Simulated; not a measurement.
# C2OF6, r2SCAN: a self-consistent calculation at fixed positions

Program: an electronic-structure code (development build), plane waves with its own PAW datasets. The system is an isolated atom, molecule or cluster in a periodic box.

## Input

Lengths are in Å, energies in eV and positions fractional. Keys for the starting density, mixing and convergence are left out.

```yaml
crystal:
  lattice:
    - [11.15715, 0.0, 0.0]
    - [0.0, 11.559583, 0.0]
    - [0.0, 0.0, 11.223707]
  atoms:
    - { symbol: C, position: [0.551954773, 0.43201544, 0.53756955] }
    - { symbol: C, position: [0.467397629, 0.469852942, 0.444479286] }
    - { symbol: O, position: [0.374363316, 0.553479164, 0.502249975] }
    - { symbol: F, position: [0.484608927, 0.378353646, 0.627856674] }
    - { symbol: F, position: [0.625636684, 0.36133031, 0.496547516] }
    - { symbol: F, position: [0.598199857, 0.523452642, 0.58969656] }
    - { symbol: F, position: [0.531985232, 0.537665896, 0.372143326] }
    - { symbol: F, position: [0.40561368, 0.388358366, 0.398816516] }
    - { symbol: F, position: [0.431599832, 0.63866969, 0.538473488] }
kpoints:
  mp_grid: { grid: [1, 1, 1], shift: [0.0, 0.0, 0.0] }
magnetization:
  spin_polarized: false
scf:
  occupations: { method: gaussian, width: 0.1674 }
  lower_state_search: "off"
hamiltonian:
  pseudopotentials: { kind: paw }
  xc: r2scan
basis:
  ecutwfc: 500
```

## Result

- Free energy: -5921.2038 eV per cell, -657.9115 eV per atom (its zero depends on the PAW datasets)
- Energy extrapolated to zero smearing: -5921.2038 eV per cell
- Valence electrons: 56
- k-points at the start of the run: 1
- Spin: not polarised

Electrons near each atom are the smooth valence density's integral over a sphere (radii in Å: C 1.06, O 0.95, F 0.96). The spheres may overlap, only waves up to 11 Å⁻¹ are summed, and the values aren't ionic charges.

| Atom | Electrons |
|---|---|
| C 1 | 6.19 |
| C 2 | 5.68 |
| O 3 | 6.12 |
| F 4 | 6.83 |
| F 5 | 6.99 |
| F 6 | 6.92 |
| F 7 | 6.88 |
| F 8 | 6.94 |
| F 9 | 7.07 |

Long-wave Fourier components of the smooth valence density, as its integral over the cell times exp(-iG·r), in electrons:

| h k l | d, Å | Re | Im |
|---|---|---|---|
| 0 1 0 | 11.560 | -45.2 | -6.85 |
| 0 0 1 | 11.224 | -47.4 | 0.85 |
| 1 0 0 | 11.157 | -47.3 | -0.92 |
| 0 1 1 | 8.053 | 38.3 | 5.14 |
| 0 1 -1 | 8.053 | 37.9 | 5.02 |
| 1 1 0 | 8.028 | 41.9 | 6.00 |
| 1 -1 0 | 8.028 | 34.5 | -5.08 |
| 1 0 1 | 7.913 | 37.0 | 0.09 |
| 1 0 -1 | 7.913 | 42.1 | 1.67 |
| 1 1 1 | 6.529 | -34.6 | -3.21 |
| 1 1 -1 | 6.529 | -37.7 | -5.97 |
| 1 -1 1 | 6.529 | -24.4 | 1.47 |
| 1 -1 -1 | 6.529 | -30.6 | 5.08 |
| 0 2 0 | 5.780 | 20.5 | 8.22 |

This state isn't known to be the ground state.
